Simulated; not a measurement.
# Y2Ge2Ti, PBE: a self-consistent calculation at fixed positions

Program: an electronic-structure code (development build), plane waves with its own PAW datasets. The cell is a crystal's, with a point defect. It was generated, and needn't be a real material.

## Input

Lengths are in Å, energies in eV and positions fractional. Keys for the starting density, mixing and convergence are left out.

```yaml
crystal:
  lattice:
    - [4.087886, 0.01035, -0.022133]
    - [0.01035, 4.087076, -0.015937]
    - [-0.041707, -0.030033, 7.674822]
  atoms:
    - { symbol: "Y", position: [0.238823, 0.248387, 0.66266] }
    - { symbol: "Y", position: [0.742766, 0.75209, 0.33608] }
    - { symbol: Ge, position: [0.225913, 0.242488, 0.246656] }
    - { symbol: Ge, position: [0.730473, 0.752118, 0.74707] }
    - { symbol: Ti, position: [0.246939, 0.745193, 0.996024] }
kpoints:
  mp_grid: { grid: [5, 5, 3], shift: [0.0, 0.0, 0.0] }
magnetization:
  spin_polarized: false
scf:
  occupations: { method: fermi_dirac }
  lower_state_search: "off"
hamiltonian:
  pseudopotentials: { kind: paw }
  xc: pbe
basis:
  ecutwfc: 420
```

## Result

- Free energy: -18789.0800 eV per cell, -3757.8160 eV per atom (its zero depends on the PAW datasets)
- Energy extrapolated to zero smearing: -18788.9521 eV per cell
- Valence electrons: 62
- k-points at the start of the run: 38
- Spin: not polarised

Electrons near each atom are the smooth valence density's integral over a sphere (radii in Å: Y 1.40, Ge 1.40, Ti 1.40). The spheres may overlap, only waves up to 11 Å⁻¹ are summed, and the values aren't ionic charges.

| Atom | Electrons |
|---|---|
| Y 1 | 8.85 |
| Y 2 | 8.85 |
| Ge 3 | 12.99 |
| Ge 4 | 13.01 |
| Ti 5 | 10.58 |

Long-wave Fourier components of the smooth valence density, as its integral over the cell times exp(-iG·r), in electrons:

| h k l | d, Å | Re | Im |
|---|---|---|---|
| 0 0 1 | 7.674 | 1.06 | 0.24 |
| 1 0 0 | 4.088 | 0.66 | -8.75 |
| 0 1 0 | 4.087 | 0.59 | 8.80 |
| 0 0 2 | 3.837 | -19.7 | -0.49 |
| 1 0 -1 | 3.624 | 10.4 | -6.31 |
| 0 1 -1 | 3.619 | 10.5 | 8.25 |
| 0 1 1 | 3.596 | -11.2 | 7.43 |
| 1 0 1 | 3.592 | -10.1 | -10.9 |
| 1 1 0 | 2.897 | -21.5 | -3.12 |
| 1 -1 0 | 2.883 | 21.5 | 2.93 |
| 1 0 -2 | 2.813 | 8.12 | -6.32 |
| 0 1 -2 | 2.808 | 8.17 | 6.65 |
| 0 1 2 | 2.787 | -9.72 | 6.55 |
| 1 0 2 | 2.783 | -8.38 | -7.27 |

This state isn't known to be the ground state.
